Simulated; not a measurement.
# Li4Ge2Zr, PBE: a self-consistent calculation at fixed positions

Program: an electronic-structure code (development build), plane waves with its own PAW datasets. The cell is strained, with displaced atoms. It was generated, and needn't be a real material.

## Input

Lengths are in Å, energies in eV and positions fractional. Keys for the starting density, mixing and convergence are left out.

```yaml
crystal:
  lattice:
    - [4.816246, 0.11568, 0.010979]
    - [-2.307941, 3.985345, -0.019053]
    - [-2.360635, 1.269783, 6.060616]
  atoms:
    - { symbol: Li, position: [0.798096, 0.207444, 0.368593] }
    - { symbol: Li, position: [0.20867, 0.774091, 0.636266] }
    - { symbol: Li, position: [0.928313, 0.075205, 0.769753] }
    - { symbol: Li, position: [0.073498, 0.928676, 0.217913] }
    - { symbol: Ge, position: [0.629506, 0.369887, 0.898277] }
    - { symbol: Ge, position: [0.346885, 0.608425, 0.093087] }
    - { symbol: Zr, position: [0.48976, 0.496251, 0.49986] }
kpoints:
  mp_grid: { grid: [5, 5, 3], shift: [0.0, 0.5, 0.5] }
magnetization:
  spin_polarized: false
scf:
  occupations: { method: fermi_dirac, width: 0.0106 }
  lower_state_search: "off"
hamiltonian:
  pseudopotentials: { kind: paw }
  xc: pbe
basis:
  ecutwfc: 420
```

## Result

- Free energy: -13591.4219 eV per cell, -1941.6317 eV per atom (its zero depends on the PAW datasets)
- Energy extrapolated to zero smearing: -13591.4204 eV per cell
- Valence electrons: 52
- k-points at the start of the run: 38
- Spin: not polarised

Electrons near each atom are the smooth valence density's integral over a sphere (radii in Å: Li 1.40, Ge 1.40, Zr 1.40). The spheres may overlap, only waves up to 11 Å⁻¹ are summed, and the values aren't ionic charges.

| Atom | Electrons |
|---|---|
| Li 1 | 2.85 |
| Li 2 | 2.88 |
| Li 3 | 2.73 |
| Li 4 | 2.72 |
| Ge 5 | 12.92 |
| Ge 6 | 12.89 |
| Zr 7 | 10.23 |

Long-wave Fourier components of the smooth valence density, as its integral over the cell times exp(-iG·r), in electrons:

| h k l | d, Å | Re | Im |
|---|---|---|---|
| 0 0 1 | 6.071 | 7.99 | 0.64 |
| 1 0 0 | 4.117 | -17.0 | -1.63 |
| 0 1 0 | 3.949 | -19.2 | -1.29 |
| 1 -1 -1 | 3.946 | -16.8 | -0.20 |
| 1 0 -1 | 3.832 | 4.58 | 0.33 |
| 1 -1 0 | 3.709 | 4.71 | 0.59 |
| 0 1 1 | 3.683 | 1.58 | -0.33 |
| 1 0 1 | 3.098 | -11.9 | -1.64 |
| 0 0 2 | 3.035 | 8.29 | 0.09 |
| 0 1 -1 | 3.032 | -12.3 | -0.43 |
| 1 -1 -2 | 3.014 | -11.9 | 1.12 |
| 1 0 -2 | 2.758 | 4.94 | 0.09 |
| 1 -1 1 | 2.718 | 5.10 | -0.31 |
| 0 1 2 | 2.696 | 2.76 | 0.67 |

This state isn't known to be the ground state.
